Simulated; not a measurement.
# Ru2LuSi2, a composed functional: a self-consistent calculation at fixed positions

Program: an electronic-structure code (development build), plane waves with its own PAW datasets. The cell is a known structure type with other elements put in, then strained and with its atoms displaced. It was generated, and needn't be a real material.

## Input

Lengths are in Å, energies in eV and positions fractional. Keys for the starting density, mixing and convergence are left out.

```yaml
crystal:
  lattice:
    - [0.028436, 4.201633, -0.083787]
    - [4.163279, 0.028436, -0.055964]
    - [2.160882, 2.212387, -5.022472]
  atoms:
    - { symbol: Ru, position: [0.700088, 0.253401, 0.479137] }
    - { symbol: Ru, position: [0.256755, 0.674266, 0.533772] }
    - { symbol: Lu, position: [0.972279, 0.022377, 0.943299] }
    - { symbol: Si, position: [0.380314, 0.384396, 0.270322] }
    - { symbol: Si, position: [0.662735, 0.628312, 0.713121] }
kpoints:
  mp_grid: { grid: [5, 5, 4], shift: [0.5, 0.0, 0.5] }
magnetization:
  spin_polarized: false
scf:
  occupations: { method: fermi_dirac, width: 0.012 }
  lower_state_search: "off"
hamiltonian:
  pseudopotentials: { kind: paw }
  xc:
    exchange: { pbe: { weight: 1.0, kappa: 1.273, mu: 0.1538 } }
    correlation: pbesol
basis:
  ecutwfc: 420
```

## Result

- Free energy: -27602.4961 eV per cell, -5520.4992 eV per atom (its zero depends on the PAW datasets)
- Energy extrapolated to zero smearing: -27602.4954 eV per cell
- Valence electrons: 65
- k-points at the start of the run: 50
- Spin: not polarised

Electrons near each atom are the smooth valence density's integral over a sphere (radii in Å: Ru 1.40, Lu 1.40, Si 1.40). The spheres may overlap, only waves up to 11 Å⁻¹ are summed, and the values aren't ionic charges.

| Atom | Electrons |
|---|---|
| Ru 1 | 15.60 |
| Ru 2 | 15.67 |
| Lu 3 | 22.83 |
| Si 4 | 4.15 |
| Si 5 | 4.01 |

Long-wave Fourier components of the smooth valence density, as its integral over the cell times exp(-iG·r), in electrons:

| h k l | d, Å | Re | Im |
|---|---|---|---|
| 0 0 1 | 4.948 | -7.01 | 8.45 |
| 1 0 1 | 3.921 | 22.5 | 10.9 |
| 0 1 1 | 3.873 | 18.7 | 4.48 |
| 1 0 0 | 3.812 | 12.7 | 3.11 |
| 0 1 0 | 3.801 | 10.9 | -3.93 |
| 1 1 1 | 2.975 | -0.32 | 0.03 |
| 1 -1 0 | 2.937 | 0.88 | 6.64 |
| 1 0 2 | 2.645 | 2.74 | 11.7 |
| 0 1 2 | 2.619 | 16.0 | 8.82 |
| 1 1 2 | 2.604 | 26.5 | 15.2 |
| 0 1 -1 | 2.553 | 21.0 | -5.65 |
| 1 0 -1 | 2.546 | 16.3 | -2.97 |
| 1 -1 1 | 2.536 | 25.1 | 7.81 |
| 1 -1 -1 | 2.516 | 30.4 | -1.34 |

This state isn't known to be the ground state.
